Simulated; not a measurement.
# BiBa2In2, r2SCAN: a self-consistent calculation at fixed positions

Program: an electronic-structure code (development build), plane waves with its own PAW datasets. The cell is a known structure type with other elements put in, at an estimated volume. It was generated, and needn't be a real material.

## Input

Lengths are in Å, energies in eV and positions fractional. Keys for the starting density, mixing and convergence are left out.

```yaml
crystal:
  lattice:
    - [-2.34375, 3.751777, 4.831368]
    - [4.6875, 0.0, 0.0]
    - [2.34375, 3.751777, -4.831368]
  atoms:
    - { symbol: Bi, position: [0.0, 0.0, 0.0] }
    - { symbol: Ba, position: [0.72021, 0.22021, 0.27979] }
    - { symbol: Ba, position: [0.27979, 0.77979, 0.72021] }
    - { symbol: In, position: [0.7016, 0.5, 0.7016] }
    - { symbol: In, position: [0.2984, 0.5, 0.2984] }
kpoints:
  mp_grid: { grid: [3, 4, 3], shift: [0.5, 0.0, 0.5] }
magnetization:
  spin_polarized: false
scf:
  occupations: { method: gaussian, width: 0.1099 }
  lower_state_search: "off"
hamiltonian:
  pseudopotentials: { kind: paw }
  xc: r2scan
basis:
  ecutwfc: 500
```

## Result

- Free energy: -35566.1692 eV per cell, -7113.2338 eV per atom (its zero depends on the PAW datasets)
- Energy extrapolated to zero smearing: -35566.1538 eV per cell
- Valence electrons: 61
- k-points at the start of the run: 14
- Spin: not polarised

Electrons near each atom are the smooth valence density's integral over a sphere (radii in Å: Bi 1.40, Ba 1.40, In 1.40). The spheres may overlap, only waves up to 11 Å⁻¹ are summed, and the values aren't ionic charges.

| Atom | Electrons |
|---|---|
| Bi 1 | 12.90 |
| Ba 2 | 7.40 |
| Ba 3 | 7.40 |
| In 4 | 11.51 |
| In 5 | 11.51 |

Long-wave Fourier components of the smooth valence density, as its integral over the cell times exp(-iG·r), in electrons:

| h k l | d, Å | Re | Im |
|---|---|---|---|
| 0 0 1 | 5.926 | 3.21 | 0.00 |
| 1 0 0 | 5.926 | 3.21 | 0.00 |
| 1 0 -1 | 4.831 | 20.3 | 0.00 |
| 0 1 0 | 4.217 | -6.72 | 0.00 |
| 1 -1 -1 | 4.217 | -6.73 | 0.00 |
| 0 1 1 | 3.975 | 5.68 | 0.00 |
| 1 -1 0 | 3.975 | 5.68 | 0.00 |
| 1 0 1 | 3.752 | 4.65 | 0.00 |
| 0 1 -1 | 3.070 | 19.3 | 0.00 |
| 1 1 0 | 3.070 | 19.3 | 0.00 |
| 1 -1 -2 | 3.070 | 19.3 | 0.00 |
| 2 -1 -1 | 3.070 | 19.3 | 0.00 |
| 0 0 2 | 2.963 | -10.7 | 0.00 |
| 2 0 0 | 2.963 | -10.7 | 0.00 |

This state isn't known to be the ground state.
